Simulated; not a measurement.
# Cu4S8Yb4, PBE: a self-consistent calculation at fixed positions

Program: an electronic-structure code (development build), plane waves with its own PAW datasets. The cell is strained, with displaced atoms. It was generated, and needn't be a real material.

## Input

Lengths are in Å, energies in eV and positions fractional. Keys for the starting density, mixing and convergence are left out.

```yaml
crystal:
  lattice:
    - [13.634962, 0.001039, -0.050998]
    - [0.000309, 4.056768, 0.00286]
    - [-0.024129, 0.004553, 6.465818]
  atoms:
    - { symbol: Cu, position: [0.455974, 0.318218, 0.404792] }
    - { symbol: Cu, position: [0.037839, 0.762036, 0.881005] }
    - { symbol: Cu, position: [0.937167, 0.312519, 0.116691] }
    - { symbol: Cu, position: [0.564824, 0.740996, 0.628921] }
    - { symbol: S, position: [0.284752, 0.277051, 0.241903] }
    - { symbol: S, position: [0.200862, 0.707001, 0.718143] }
    - { symbol: S, position: [0.79141, 0.24373, 0.293785] }
    - { symbol: S, position: [0.705712, 0.740818, 0.780517] }
    - { symbol: Yb, position: [0.150046, 0.24864, 0.523842] }
    - { symbol: Yb, position: [0.367869, 0.737702, 0.980409] }
    - { symbol: Yb, position: [0.644416, 0.258603, 0.023999] }
    - { symbol: Yb, position: [0.874401, 0.761532, 0.515003] }
    - { symbol: S, position: [0.464174, 0.237728, 0.76704] }
    - { symbol: S, position: [0.02945, 0.738711, 0.259042] }
    - { symbol: S, position: [0.961723, 0.28732, 0.731153] }
    - { symbol: S, position: [0.535303, 0.749571, 0.201638] }
kpoints:
  mp_grid: { grid: [2, 5, 3], shift: [0.0, 0.0, 0.5] }
magnetization:
  spin_polarized: false
scf:
  occupations: { method: fermi_dirac }
  lower_state_search: "off"
hamiltonian:
  pseudopotentials: { kind: paw }
  xc: pbe
basis:
  ecutwfc: 420
```

## Result

- Free energy: -88914.3595 eV per cell, -5557.1475 eV per atom (its zero depends on the PAW datasets)
- Energy extrapolated to zero smearing: -88913.9321 eV per cell
- Valence electrons: 220
- k-points at the start of the run: 16
- Spin: not polarised

Electrons near each atom are the smooth valence density's integral over a sphere (radii in Å: Cu 1.40, S 1.32, Yb 1.40). The spheres may overlap, only waves up to 11 Å⁻¹ are summed, and the values aren't ionic charges.

| Atom | Electrons |
|---|---|
| Cu 1 | 18.30 |
| Cu 2 | 18.39 |
| Cu 3 | 18.43 |
| Cu 4 | 18.44 |
| S 5 | 5.30 |
| S 6 | 5.52 |
| S 7 | 5.41 |
| S 8 | 5.45 |
| Yb 9 | 22.14 |
| Yb 10 | 21.95 |
| Yb 11 | 21.98 |
| Yb 12 | 22.03 |
| S 13 | 5.36 |
| S 14 | 5.33 |
| S 15 | 5.41 |
| S 16 | 5.35 |

Long-wave Fourier components of the smooth valence density, as its integral over the cell times exp(-iG·r), in electrons:

| h k l | d, Å | Re | Im |
|---|---|---|---|
| 1 0 0 | 13.635 | 0.74 | 4.21 |
| 2 0 0 | 6.817 | 42.5 | 2.07 |
| 0 0 1 | 6.466 | -0.80 | 7.82 |
| 1 0 -1 | 5.859 | -13.3 | 2.79 |
| 1 0 1 | 5.825 | -3.48 | 6.29 |
| 2 0 -1 | 4.709 | -22.8 | 0.33 |
| 2 0 1 | 4.674 | 25.7 | 5.36 |
| 3 0 0 | 4.545 | 2.21 | 12.3 |
| 0 1 0 | 4.057 | -16.3 | 2.64 |
| 1 1 0 | 3.889 | 2.94 | 3.51 |
| 1 -1 0 | 3.888 | 4.92 | -1.05 |
| 3 0 -1 | 3.731 | 84.6 | -9.21 |
| 3 0 1 | 3.705 | 89.2 | -6.65 |
| 2 1 0 | 3.486 | -29.7 | 4.59 |

This state isn't known to be the ground state.
